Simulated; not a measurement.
# Sr6O2Co2, r2SCAN: a self-consistent calculation at fixed positions

Program: an electronic-structure code (development build), plane waves with its own PAW datasets. The cell is a known structure type with other elements put in, at an estimated volume. It was generated, and needn't be a real material.

## Input

Lengths are in Å, energies in eV and positions fractional. Keys for the starting density, mixing and convergence are left out.

```yaml
crystal:
  lattice:
    - [4.92499437, 4.92499437, 0.0]
    - [4.92499437, -4.92499437, 0.0]
    - [0.0, 0.0, 4.92499437]
  atoms:
    - { symbol: Sr, position: [0.25, 0.75, 0.5] }
    - { symbol: Sr, position: [0.75, 0.25, 0.5] }
    - { symbol: Sr, position: [0.25, 0.25, 0.5] }
    - { symbol: Sr, position: [0.75, 0.75, 0.5] }
    - { symbol: Sr, position: [0.0, 0.5, 0.0] }
    - { symbol: Sr, position: [0.5, 0.0, 0.0] }
    - { symbol: O, position: [0.0, 0.5, 0.5] }
    - { symbol: O, position: [0.5, 0.0, 0.5] }
    - { symbol: Co, position: [0.0, 0.0, 0.0] }
    - { symbol: Co, position: [0.5, 0.5, 0.0] }
kpoints:
  mp_grid: { grid: [3, 3, 4], shift: [0.5, 0.5, 0.5] }
magnetization:
  spin_polarized: true
scf:
  occupations: { method: methfessel_paxton, width: 0.0183 }
hamiltonian:
  pseudopotentials: { kind: paw }
  xc: r2scan
basis:
  ecutwfc: 500
```

## Result

- Free energy: -32734.1579 eV per cell, -3273.4158 eV per atom (its zero depends on the PAW datasets)
- Energy extrapolated to zero smearing: -32734.1579 eV per cell
- Valence electrons: 106
- k-points at the start of the run: 6
- Spin: collinear
- Total spin moment of the cell: about 2.6 μB

Electrons near each atom are the smooth valence density's integral over a sphere (radii in Å: Sr 1.40, O 0.95, Co 1.39). The spheres may overlap, only waves up to 11 Å⁻¹ are summed, and the values aren't ionic charges. The spin moments are the program's own, from other spheres that don't overlap.

| Atom | Electrons | Spin moment, μB |
|---|---|---|
| Sr 1 | 8.12 | -0.03 |
| Sr 2 | 8.12 | -0.03 |
| Sr 3 | 8.12 | -0.03 |
| Sr 4 | 8.12 | -0.03 |
| Sr 5 | 8.12 | -0.04 |
| Sr 6 | 8.12 | -0.04 |
| O 7 | 5.76 | 0.00 |
| O 8 | 5.76 | 0.00 |
| Co 9 | 16.10 | 1.91 |
| Co 10 | 16.10 | 1.91 |

Long-wave Fourier components of the smooth valence density, as its integral over the cell times exp(-iG·r), in electrons:

| h k l | d, Å | Re | Im |
|---|---|---|---|
| 0 0 1 | 4.925 | 5.14 | 0.00 |
| 1 1 0 | 4.925 | 5.07 | 0.00 |
| 1 -1 0 | 4.925 | 5.07 | 0.00 |
| 0 2 0 | 3.482 | 26.0 | 0.00 |
| 1 1 1 | 3.482 | 26.0 | 0.00 |
| 1 1 -1 | 3.482 | 26.0 | 0.00 |
| 1 -1 1 | 3.482 | 26.0 | 0.00 |
| 1 -1 -1 | 3.482 | 26.0 | 0.00 |
| 2 0 0 | 3.482 | 26.0 | 0.00 |
| 0 2 1 | 2.843 | 41.2 | 0.00 |
| 0 2 -1 | 2.843 | 41.2 | 0.00 |
| 2 0 1 | 2.843 | 41.2 | 0.00 |
| 2 0 -1 | 2.843 | 41.2 | 0.00 |
| 0 0 2 | 2.462 | 51.7 | 0.00 |

This state isn't known to be the ground state.
